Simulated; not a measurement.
# O6Sr2SeZn, PBE: a self-consistent calculation at fixed positions

Program: an electronic-structure code (development build), plane waves with its own PAW datasets. The cell is a known structure type with other elements put in, at an estimated volume. It was generated, and needn't be a real material.

## Input

Lengths are in Å, energies in eV and positions fractional. Keys for the starting density, mixing and convergence are left out.

```yaml
crystal:
  lattice:
    - [0.0, 5.343477, 0.0]
    - [5.343477, 0.0, 0.0]
    - [2.671739, 2.671739, -4.165134]
  atoms:
    - { symbol: O, position: [0.206, 0.297, 0.0] }
    - { symbol: O, position: [0.297, 0.794, 0.0] }
    - { symbol: O, position: [0.794, 0.703, 0.0] }
    - { symbol: O, position: [0.703, 0.206, 0.0] }
    - { symbol: O, position: [0.28, 0.28, 0.44] }
    - { symbol: O, position: [0.72, 0.72, 0.56] }
    - { symbol: Sr, position: [0.75, 0.25, 0.5] }
    - { symbol: Sr, position: [0.25, 0.75, 0.5] }
    - { symbol: Se, position: [0.0, 0.0, 0.0] }
    - { symbol: Zn, position: [0.5, 0.5, 0.0] }
kpoints:
  mp_grid: { grid: [4, 4, 4], shift: [0.0, 0.0, 0.0] }
magnetization:
  spin_polarized: false
scf:
  occupations: { method: fermi_dirac }
  lower_state_search: "off"
hamiltonian:
  pseudopotentials: { kind: paw }
  xc: pbe
basis:
  ecutwfc: 420
```

## Result

- Free energy: -19280.9509 eV per cell, -1928.0951 eV per atom (its zero depends on the PAW datasets)
- Energy extrapolated to zero smearing: -19280.9129 eV per cell
- Valence electrons: 84
- k-points at the start of the run: 14
- Spin: not polarised

Electrons near each atom are the smooth valence density's integral over a sphere (radii in Å: O 0.95, Sr 1.40, Se 1.40, Zn 1.40). The spheres may overlap, only waves up to 11 Å⁻¹ are summed, and the values aren't ionic charges.

| Atom | Electrons |
|---|---|
| O 1 | 5.67 |
| O 2 | 5.67 |
| O 3 | 5.67 |
| O 4 | 5.67 |
| O 5 | 5.63 |
| O 6 | 5.63 |
| Sr 7 | 8.05 |
| Sr 8 | 8.05 |
| Se 9 | 15.53 |
| Zn 10 | 13.06 |

Long-wave Fourier components of the smooth valence density, as its integral over the cell times exp(-iG·r), in electrons:

| h k l | d, Å | Re | Im |
|---|---|---|---|
| 0 1 0 | 4.498 | 0.79 | 0.00 |
| 0 1 1 | 4.498 | 0.79 | 0.00 |
| 1 0 0 | 4.498 | 0.79 | 0.00 |
| 1 0 1 | 4.498 | 0.79 | 0.00 |
| 0 0 1 | 4.165 | 20.4 | 0.00 |
| 1 1 1 | 3.778 | 17.9 | 0.00 |
| 1 -1 0 | 3.778 | 17.9 | 0.00 |
| 1 1 2 | 2.799 | 17.2 | 0.00 |
| 1 1 0 | 2.799 | 17.2 | 0.00 |
| 1 -1 1 | 2.799 | 17.2 | 0.00 |
| 1 -1 -1 | 2.799 | 17.2 | 0.00 |
| 0 2 1 | 2.672 | 20.0 | 0.00 |
| 2 0 1 | 2.672 | 20.0 | 0.00 |
| 0 1 2 | 2.464 | 5.88 | 0.00 |

This state isn't known to be the ground state.
